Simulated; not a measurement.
# Cl6Y2, PBE: a self-consistent calculation at fixed positions

Program: an electronic-structure code (development build), plane waves with its own PAW datasets. The cell is a slab in vacuum. It was generated, and needn't be a real material.

## Input

Lengths are in Å, energies in eV and positions fractional. Keys for the starting density, mixing and convergence are left out.

```yaml
crystal:
  lattice:
    - [7.024491, 0.0, 0.0]
    - [1.531113, 6.468485, 0.0]
    - [0.0, 0.0, 21.14976155]
  atoms:
    - { symbol: Cl, position: [0.336246, 0.939263, 0.53820147] }
    - { symbol: Cl, position: [0.149974, 0.331973, 0.42147908] }
    - { symbol: "Y", position: [0.950167, 0.173844, 0.53453379] }
    - { symbol: "Y", position: [0.525345, 0.069211, 0.44607428] }
    - { symbol: Cl, position: [0.041409, 0.502512, 0.61926356] }
    - { symbol: Cl, position: [0.836236, 0.87204, 0.47237111] }
    - { symbol: Cl, position: [0.414695, 0.791952, 0.38073644] }
    - { symbol: Cl, position: [0.600816, 0.407211, 0.49802631] }
kpoints:
  mp_grid: { grid: [3, 3, 1], shift: [0.0, 0.0, 0.0] }
magnetization:
  spin_polarized: false
scf:
  occupations: { method: fermi_dirac }
hamiltonian:
  pseudopotentials: { kind: paw }
  xc: pbe
basis:
  ecutwfc: 420
efield:
  axis: 3
  dipole_correction: true
```

## Result

- Free energy: -14189.0349 eV per cell, -1773.6294 eV per atom (its zero depends on the PAW datasets)
- Energy extrapolated to zero smearing: -14189.0349 eV per cell
- Valence electrons: 64
- k-points at the start of the run: 5
- Spin: not polarised

Electrons near each atom are the smooth valence density's integral over a sphere (radii in Å: Cl 1.28, Y 1.40). The spheres may overlap, only waves up to 11 Å⁻¹ are summed, and the values aren't ionic charges.

| Atom | Electrons |
|---|---|
| Cl 1 | 6.22 |
| Cl 2 | 6.15 |
| Y 3 | 8.56 |
| Y 4 | 8.91 |
| Cl 5 | 6.11 |
| Cl 6 | 6.31 |
| Cl 7 | 6.19 |
| Cl 8 | 6.21 |

Long-wave Fourier components of the smooth valence density, as its integral over the cell times exp(-iG·r), in electrons:

| h k l | d, Å | Re | Im |
|---|---|---|---|
| 0 0 1 | 21.150 | -57.2 | -4.17 |
| 0 0 2 | 10.575 | 40.1 | 7.03 |
| 0 0 3 | 7.050 | -20.9 | -7.78 |
| 1 0 0 | 6.836 | -1.07 | -2.37 |
| 1 0 1 | 6.504 | -0.02 | 9.83 |
| 1 0 -1 | 6.504 | 2.70 | -8.84 |
| 0 1 0 | 6.468 | 8.85 | -7.24 |
| 0 1 1 | 6.186 | -7.48 | 2.83 |
| 0 1 -1 | 6.186 | -11.7 | 12.9 |
| 1 0 2 | 5.741 | -0.35 | -9.92 |
| 1 0 -2 | 5.741 | -3.58 | 18.0 |
| 0 1 2 | 5.518 | 8.41 | -2.01 |
| 0 1 -2 | 5.518 | 13.6 | -16.1 |
| 1 1 0 | 5.354 | -7.72 | -6.42 |

This state isn't known to be the ground state.
